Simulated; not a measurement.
# SrBr2, a composed functional: a self-consistent calculation at fixed positions

Program: an electronic-structure code (development build), plane waves with its own PAW datasets. The cell is a known structure type with other elements put in, at an estimated volume. It was generated, and needn't be a real material.

## Input

Lengths are in Å, energies in eV and positions fractional. Keys for the starting density, mixing and convergence are left out.

```yaml
crystal:
  lattice:
    - [0.0, 3.729948, 3.729948]
    - [3.729948, 0.0, 3.729948]
    - [3.729948, 3.729948, 0.0]
  atoms:
    - { symbol: Sr, position: [0.0, 0.0, 0.0] }
    - { symbol: Br, position: [0.25, 0.25, 0.25] }
    - { symbol: Br, position: [0.75, 0.75, 0.75] }
kpoints:
  mp_grid: { grid: [4, 4, 4], shift: [0.0, 0.0, 0.0] }
magnetization:
  spin_polarized: false
scf:
  occupations: { method: gaussian, width: 0.0752 }
  lower_state_search: "off"
hamiltonian:
  pseudopotentials: { kind: paw }
  xc:
    exchange: { pbe: { weight: 1.0, kappa: 0.786, mu: 0.2744 } }
    correlation: pbesol
basis:
  ecutwfc: 420
```

## Result

- Free energy: -9225.3482 eV per cell, -3075.1161 eV per atom (its zero depends on the PAW datasets)
- Energy extrapolated to zero smearing: -9225.3482 eV per cell
- Valence electrons: 24
- k-points at the start of the run: 8
- Spin: not polarised

Electrons near each atom are the smooth valence density's integral over a sphere (radii in Å: Sr 1.40, Br 1.40). The spheres may overlap, only waves up to 11 Å⁻¹ are summed, and the values aren't ionic charges.

| Atom | Electrons |
|---|---|
| Sr 1 | 7.94 |
| Br 2 | 6.13 |
| Br 3 | 6.13 |

Long-wave Fourier components of the smooth valence density, as the integral over the cell of the density times exp(-iG·r), in electrons:

| h k l | d, Å | Re | Im |
|---|---|---|---|
| 0 0 1 | 4.307 | 6.38 | 0.00 |
| 0 1 0 | 4.307 | 6.38 | 0.00 |
| 1 0 0 | 4.307 | 6.38 | 0.00 |
| 1 1 1 | 4.307 | 6.38 | 0.00 |
| 0 1 1 | 3.730 | -2.36 | 0.00 |
| 1 0 1 | 3.730 | -2.36 | 0.00 |
| 1 1 0 | 3.730 | -2.36 | 0.00 |
| 0 1 -1 | 2.638 | 8.29 | 0.00 |
| 1 0 -1 | 2.638 | 8.29 | 0.00 |
| 1 1 2 | 2.638 | 8.29 | 0.00 |
| 1 2 1 | 2.638 | 8.29 | 0.00 |
| 1 -1 0 | 2.638 | 8.29 | 0.00 |
| 2 1 1 | 2.638 | 8.29 | 0.00 |
| 0 1 2 | 2.249 | 3.00 | 0.00 |

This state isn't known to be the ground state.
